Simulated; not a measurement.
# S4Cs2Pd3, PBE +U: a self-consistent calculation at fixed positions

Program: an electronic-structure code (development build), plane waves with its own PAW datasets. The cell is strained, with displaced atoms. It was generated, and needn't be a real material.

## Input

Lengths are in Å, energies in eV and positions fractional. Keys for the starting density, mixing and convergence are left out.

```yaml
crystal:
  lattice:
    - [3.221779, 0.062726, 5.138136]
    - [3.130923, -6.739064, -0.028401]
    - [3.069129, -0.049718, -5.046413]
  atoms:
    - { symbol: S, position: [0.54421, 0.211842, 0.194439] }
    - { symbol: S, position: [0.224282, 0.21115, 0.584205] }
    - { symbol: S, position: [0.408883, 0.769016, 0.760468] }
    - { symbol: S, position: [0.787966, 0.7781, 0.425716] }
    - { symbol: Cs, position: [0.157246, 0.68813, 0.157537] }
    - { symbol: Cs, position: [0.860197, 0.334226, 0.840727] }
    - { symbol: Pd, position: [0.487655, 0.009722, 0.480125] }
    - { symbol: Pd, position: [0.987742, 0.013163, 0.472181] }
    - { symbol: Pd, position: [0.51216, 0.011901, 0.009445] }
kpoints:
  mp_grid: { grid: [4, 3, 4], shift: [0.0, 0.0, 0.0] }
magnetization:
  spin_polarized: true
scf:
  occupations: { method: tetrahedron }
hamiltonian:
  pseudopotentials: { kind: paw }
  xc: pbe
  hubbard:
    projectors: all-electron-ortho-atomic
    sites: [{ species: Pd, l: d, u_eff: 3.14 }]
    double_counting: amf
basis:
  ecutwfc: 420
```

## Result

- Free energy: -35874.2629 eV per cell, -3986.0292 eV per atom (its zero depends on the PAW datasets)
- Valence electrons: 96
- k-points at the start of the run: 26
- Spin: collinear, with every site's spin moment under 0.01 μB

Electrons near each atom are the smooth valence density's integral over a sphere (radii in Å: S 1.32, Cs 1.40, Pd 1.40). The spheres may overlap, only waves up to 11 Å⁻¹ are summed, and the values aren't ionic charges.

| Atom | Electrons |
|---|---|
| S 1 | 5.96 |
| S 2 | 5.66 |
| S 3 | 5.40 |
| S 4 | 5.57 |
| Cs 5 | 6.71 |
| Cs 6 | 6.71 |
| Pd 7 | 17.61 |
| Pd 8 | 17.65 |
| Pd 9 | 17.98 |

Long-wave Fourier components of the smooth valence density, as the integral over the cell of the density times exp(-iG·r), in electrons:

| h k l | d, Å | Re | Im |
|---|---|---|---|
| 0 1 0 | 6.744 | 46.7 | -2.89 |
| 1 0 -1 | 5.090 | -14.8 | 0.36 |
| 1 0 0 | 5.057 | -14.6 | -0.55 |
| 1 1 0 | 5.005 | -15.8 | 1.77 |
| 0 1 1 | 4.931 | -14.9 | -6.41 |
| 0 0 1 | 4.904 | -14.6 | -4.84 |
| 1 -1 -1 | 4.106 | -19.1 | -0.46 |
| 1 1 -1 | 4.020 | -20.3 | 2.52 |
| 1 -1 0 | 3.487 | -17.7 | -0.55 |
| 0 2 1 | 3.438 | -17.4 | -2.45 |
| 1 2 0 | 3.436 | -17.4 | 5.38 |
| 0 1 -1 | 3.410 | -17.2 | 5.19 |
| 0 2 0 | 3.372 | 21.4 | -6.03 |
| 1 1 1 | 3.144 | 5.66 | 3.18 |

This state isn't known to be the ground state.
